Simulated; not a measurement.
# Pt4Sb2O10, PBEsol: a self-consistent calculation at fixed positions

Program: an electronic-structure code (development build), plane waves with its own PAW datasets. The cell is a known structure type with other elements put in, at an estimated volume. It was generated, and needn't be a real material.

## Input

Lengths are in Å, energies in eV and positions fractional. Keys for the starting density, mixing and convergence are left out.

```yaml
crystal:
  lattice:
    - [6.042694, 0.0, 0.0]
    - [1.588368, 6.772057, 0.0]
    - [-0.234929, -1.470728, 5.661424]
  atoms:
    - { symbol: Pt, position: [0.7499, 0.5008, 0.3925] }
    - { symbol: Pt, position: [0.2501, 0.4992, 0.6075] }
    - { symbol: Pt, position: [0.2647, 0.1869, 0.0214] }
    - { symbol: Pt, position: [0.7353, 0.8131, 0.9786] }
    - { symbol: Sb, position: [0.7518, 0.276, 0.8316] }
    - { symbol: Sb, position: [0.2482, 0.724, 0.1684] }
    - { symbol: O, position: [0.032, 0.14, 0.764] }
    - { symbol: O, position: [0.968, 0.86, 0.236] }
    - { symbol: O, position: [0.612, 0.125, 0.942] }
    - { symbol: O, position: [0.388, 0.875, 0.058] }
    - { symbol: O, position: [0.614, 0.333, 0.581] }
    - { symbol: O, position: [0.386, 0.667, 0.419] }
    - { symbol: O, position: [0.253, 0.498, 0.956] }
    - { symbol: O, position: [0.747, 0.502, 0.044] }
    - { symbol: O, position: [0.112, 0.302, 0.353] }
    - { symbol: O, position: [0.888, 0.698, 0.647] }
kpoints:
  mp_grid: { grid: [3, 3, 3], shift: [0.5, 0.0, 0.5] }
magnetization:
  spin_polarized: false
scf:
  occupations: { method: fermi_dirac }
  lower_state_search: "off"
hamiltonian:
  pseudopotentials: { kind: paw }
  xc: pbesol
basis:
  ecutwfc: 420
```

## Result

- Free energy: -67932.0541 eV per cell, -4245.7534 eV per atom (its zero depends on the PAW datasets)
- Energy extrapolated to zero smearing: -67931.8370 eV per cell
- Valence electrons: 162
- k-points at the start of the run: 14
- Spin: not polarised

Electrons near each atom are the smooth valence density's integral over a sphere (radii in Å: Pt 1.40, Sb 1.40, O 0.95). The spheres may overlap, only waves up to 11 Å⁻¹ are summed, and the values aren't ionic charges.

| Atom | Electrons |
|---|---|
| Pt 1 | 16.96 |
| Pt 2 | 16.96 |
| Pt 3 | 16.94 |
| Pt 4 | 16.94 |
| Sb 5 | 15.52 |
| Sb 6 | 15.52 |
| O 7 | 5.79 |
| O 8 | 5.79 |
| O 9 | 5.83 |
| O 10 | 5.83 |
| O 11 | 5.81 |
| O 12 | 5.81 |
| O 13 | 5.85 |
| O 14 | 5.85 |
| O 15 | 5.49 |
| O 16 | 5.49 |

Long-wave Fourier components of the smooth valence density, as its integral over the cell times exp(-iG·r), in electrons:

| h k l | d, Å | Re | Im |
|---|---|---|---|
| 0 1 0 | 6.554 | -28.9 | 0.00 |
| 1 0 0 | 5.882 | -0.11 | 0.00 |
| 0 0 1 | 5.661 | 24.0 | 0.00 |
| 1 1 0 | 4.971 | 0.39 | 0.00 |
| 0 1 -1 | 4.943 | 12.1 | 0.00 |
| 1 0 1 | 4.118 | -18.3 | 0.00 |
| 1 1 -1 | 4.108 | -0.65 | 0.00 |
| 1 0 -1 | 4.041 | 4.53 | 0.00 |
| 1 -1 0 | 3.956 | 2.64 | 0.00 |
| 0 1 1 | 3.834 | 53.6 | 0.00 |
| 1 -1 1 | 3.527 | -7.75 | 0.00 |
| 1 1 1 | 3.449 | -32.6 | 0.00 |
| 0 2 0 | 3.277 | -15.3 | 0.00 |
| 0 2 -1 | 3.208 | -30.2 | 0.00 |

This state isn't known to be the ground state.
